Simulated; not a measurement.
# SrSnAg2Se4, r2SCAN: a self-consistent calculation at fixed positions

Program: an electronic-structure code (development build), plane waves with its own PAW datasets. The cell is a known structure type with other elements put in, then strained and with its atoms displaced. It was generated, and needn't be a real material.

## Input

Lengths are in Å, energies in eV and positions fractional. Keys for the starting density, mixing and convergence are left out.

```yaml
crystal:
  lattice:
    - [-3.574166, 3.731276, 4.189252]
    - [3.548824, -3.834917, 4.260847]
    - [3.512689, 3.776588, -4.282474]
  atoms:
    - { symbol: Sr, position: [0.962202, 0.979181, 0.944791] }
    - { symbol: Sn, position: [0.513426, 0.488503, 0.95395] }
    - { symbol: Ag, position: [0.70232, 0.236191, 0.496012] }
    - { symbol: Ag, position: [0.259841, 0.774868, 0.493037] }
    - { symbol: Se, position: [0.481911, 0.514188, 0.362195] }
    - { symbol: Se, position: [0.118377, 0.092561, 0.572997] }
    - { symbol: Se, position: [0.489024, 0.89196, 0.009664] }
    - { symbol: Se, position: [0.900874, 0.488646, 0.022954] }
kpoints:
  mp_grid: { grid: [3, 4, 4], shift: [0.5, 0.0, 0.0] }
magnetization:
  spin_polarized: false
scf:
  occupations: { method: fermi_dirac }
  lower_state_search: "off"
hamiltonian:
  pseudopotentials: { kind: paw }
  xc: r2scan
basis:
  ecutwfc: 500
```

## Result

- Free energy: -46719.9371 eV per cell, -5839.9921 eV per atom (its zero depends on the PAW datasets)
- Energy extrapolated to zero smearing: -46719.9336 eV per cell
- Valence electrons: 126
- k-points at the start of the run: 26
- Spin: not polarised

Electrons near each atom are the smooth valence density's integral over a sphere (radii in Å: Sr 1.40, Sn 1.40, Ag 1.40, Se 1.40). The spheres may overlap, only waves up to 11 Å⁻¹ are summed, and the values aren't ionic charges.

| Atom | Electrons |
|---|---|
| Sr 1 | 7.88 |
| Sn 2 | 12.22 |
| Ag 3 | 17.97 |
| Ag 4 | 18.15 |
| Se 5 | 15.04 |
| Se 6 | 15.10 |
| Se 7 | 15.06 |
| Se 8 | 15.15 |

Long-wave Fourier components of the smooth valence density, as its integral over the cell times exp(-iG·r), in electrons:

| h k l | d, Å | Re | Im |
|---|---|---|---|
| 0 1 -1 | 5.681 | -17.6 | -2.15 |
| 1 0 0 | 5.543 | -16.5 | -1.91 |
| 1 0 -1 | 5.435 | -4.12 | 6.13 |
| 0 1 0 | 5.401 | -5.36 | 1.33 |
| 1 -1 0 | 5.186 | -9.99 | -4.70 |
| 0 0 1 | 5.101 | -9.12 | -2.79 |
| 1 1 -1 | 4.224 | -47.8 | -3.73 |
| 1 -1 1 | 3.753 | 5.84 | 8.31 |
| 1 -1 -1 | 3.530 | 0.89 | 0.60 |
| 0 2 -1 | 3.295 | 37.8 | 27.8 |
| 1 1 -2 | 3.288 | 32.6 | -40.5 |
| 2 0 -1 | 3.255 | 35.2 | 32.2 |
| 1 1 0 | 3.220 | 35.4 | -22.1 |
| 1 -2 1 | 3.124 | -0.49 | 26.9 |

This state isn't known to be the ground state.
